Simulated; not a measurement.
# O6Na3Tl3, a composed functional: a self-consistent calculation at fixed positions

Program: an electronic-structure code (development build), plane waves with its own PAW datasets. The cell is a slab in vacuum. It was generated, and needn't be a real material.

## Input

Lengths are in Å, energies in eV and positions fractional. Keys for the starting density, mixing and convergence are left out.

```yaml
crystal:
  lattice:
    - [5.857142, 0.0, 0.0]
    - [-1.001857, 3.362965, 0.0]
    - [0.0, 0.0, 21.405279]
  atoms:
    - { symbol: O, position: [0.750775, 0.32576, 0.016783] }
    - { symbol: O, position: [0.630891, 0.735816, 0.154162] }
    - { symbol: O, position: [0.541566, 0.211353, 0.29278] }
    - { symbol: O, position: [0.200413, 0.029743, 0.0844] }
    - { symbol: O, position: [0.085235, 0.468799, 0.222072] }
    - { symbol: O, position: [0.005813, 0.922594, 0.356053] }
    - { symbol: Na, position: [0.47932, 0.665152, 0.049307] }
    - { symbol: Na, position: [0.359194, 0.118543, 0.187814] }
    - { symbol: Na, position: [0.275361, 0.587258, 0.324044] }
    - { symbol: Tl, position: [0.910906, 0.387835, 0.11518] }
    - { symbol: Tl, position: [0.815952, 0.846032, 0.259653] }
    - { symbol: Tl, position: [0.739106, 0.266092, 0.391013] }
kpoints:
  mp_grid: { grid: [3, 5, 1], shift: [0.0, 0.0, 0.0] }
magnetization:
  spin_polarized: false
scf:
  occupations: { method: fermi_dirac }
  lower_state_search: "off"
hamiltonian:
  pseudopotentials: { kind: paw }
  xc:
    exchange: { pbe: { weight: 1.0, kappa: 0.738, mu: 0.2268 } }
    correlation: lda
basis:
  ecutwfc: 420
```

## Result

- Free energy: -42591.1585 eV per cell, -3549.2632 eV per atom (its zero depends on the PAW datasets)
- Energy extrapolated to zero smearing: -42590.9540 eV per cell
- Valence electrons: 102
- k-points at the start of the run: 8
- Spin: not polarised

Electrons near each atom are the smooth valence density's integral over a sphere (radii in Å: O 0.95, Na 1.40, Tl 1.40). The spheres may overlap, only waves up to 11 Å⁻¹ are summed, and the values aren't ionic charges.

| Atom | Electrons |
|---|---|
| O 1 | 5.34 |
| O 2 | 5.50 |
| O 3 | 5.55 |
| O 4 | 5.43 |
| O 5 | 5.52 |
| O 6 | 5.54 |
| Na 7 | 8.32 |
| Na 8 | 8.39 |
| Na 9 | 8.38 |
| Tl 10 | 11.10 |
| Tl 11 | 11.15 |
| Tl 12 | 11.22 |

Long-wave Fourier components of the smooth valence density, as its integral over the cell times exp(-iG·r), in electrons:

| h k l | d, Å | Re | Im |
|---|---|---|---|
| 0 0 1 | 21.405 | 17.1 | -73.1 |
| 0 0 2 | 10.703 | -17.9 | -7.98 |
| 0 0 3 | 7.135 | 12.7 | -12.5 |
| 1 0 0 | 5.613 | 1.10 | 13.2 |
| 1 0 1 | 5.430 | 2.41 | -4.68 |
| 1 0 -1 | 5.430 | -9.99 | 1.17 |
| 0 0 4 | 5.351 | -9.11 | -15.1 |
| 1 0 2 | 4.971 | -9.50 | 6.15 |
| 1 0 -2 | 4.971 | 1.50 | 3.05 |
| 1 0 3 | 4.412 | 2.71 | 3.18 |
| 1 0 -3 | 4.412 | -8.43 | 4.96 |
| 0 0 5 | 4.281 | 0.15 | -0.78 |
| 1 0 4 | 3.873 | -11.4 | 1.92 |
| 1 0 -4 | 3.873 | -2.42 | -1.53 |

This state isn't known to be the ground state.
